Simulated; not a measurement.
# Tm2Pd2, PBE: a self-consistent calculation at fixed positions

Program: an electronic-structure code (development build), plane waves with its own PAW datasets. The cell is disordered. It was generated, and needn't be a real material.

## Input

Lengths are in Å, energies in eV and positions fractional. Keys for the starting density, mixing and convergence are left out.

```yaml
crystal:
  lattice:
    - [4.101947, 0.176017, -0.547905]
    - [-0.471336, 4.664555, 0.233779]
    - [-0.380513, -0.10044, 4.308975]
  atoms:
    - { symbol: Tm, position: [0.099769, 0.885687, 0.262481] }
    - { symbol: Tm, position: [0.660854, 0.617579, 0.697998] }
    - { symbol: Pd, position: [0.617445, 0.263113, 0.205268] }
    - { symbol: Pd, position: [0.143179, 0.240153, 0.755211] }
kpoints:
  mp_grid: { grid: [5, 4, 4], shift: [0.0, 0.0, 0.0] }
magnetization:
  spin_polarized: false
scf:
  occupations: { method: fermi_dirac }
  lower_state_search: "off"
hamiltonian:
  pseudopotentials: { kind: paw }
  xc: pbe
basis:
  ecutwfc: 420
```

## Result

- Free energy: -39769.2719 eV per cell, -9942.3180 eV per atom (its zero depends on the PAW datasets)
- Energy extrapolated to zero smearing: -39768.9091 eV per cell
- Valence electrons: 82
- k-points at the start of the run: 42
- Spin: not polarised

Electrons near each atom are the smooth valence density's integral over a sphere (radii in Å: Tm 1.40, Pd 1.40). The spheres may overlap, only waves up to 11 Å⁻¹ are summed, and the values aren't ionic charges.

| Atom | Electrons |
|---|---|
| Tm 1 | 21.14 |
| Tm 2 | 21.14 |
| Pd 3 | 17.50 |
| Pd 4 | 17.49 |

Long-wave Fourier components of the smooth valence density, as its integral over the cell times exp(-iG·r), in electrons:

| h k l | d, Å | Re | Im |
|---|---|---|---|
| 0 1 0 | 4.683 | -0.04 | -4.34 |
| 0 0 1 | 4.220 | -2.95 | -0.37 |
| 1 0 0 | 4.034 | 3.42 | 3.20 |
| 1 0 -1 | 3.297 | 4.62 | 3.35 |
| 0 1 1 | 3.170 | 3.43 | -29.9 |
| 1 -1 0 | 3.147 | 21.8 | -22.8 |
| 0 1 -1 | 3.102 | 1.85 | 13.6 |
| 1 1 0 | 2.973 | 12.7 | -13.9 |
| 1 -1 -1 | 2.781 | 18.9 | -25.4 |
| 1 0 1 | 2.642 | -5.76 | -6.92 |
| 1 1 -1 | 2.618 | -26.9 | 37.9 |
| 0 2 0 | 2.342 | -15.0 | 0.31 |
| 1 -1 1 | 2.325 | -27.3 | 22.2 |
| 1 1 1 | 2.278 | 26.4 | -22.5 |

This state isn't known to be the ground state.
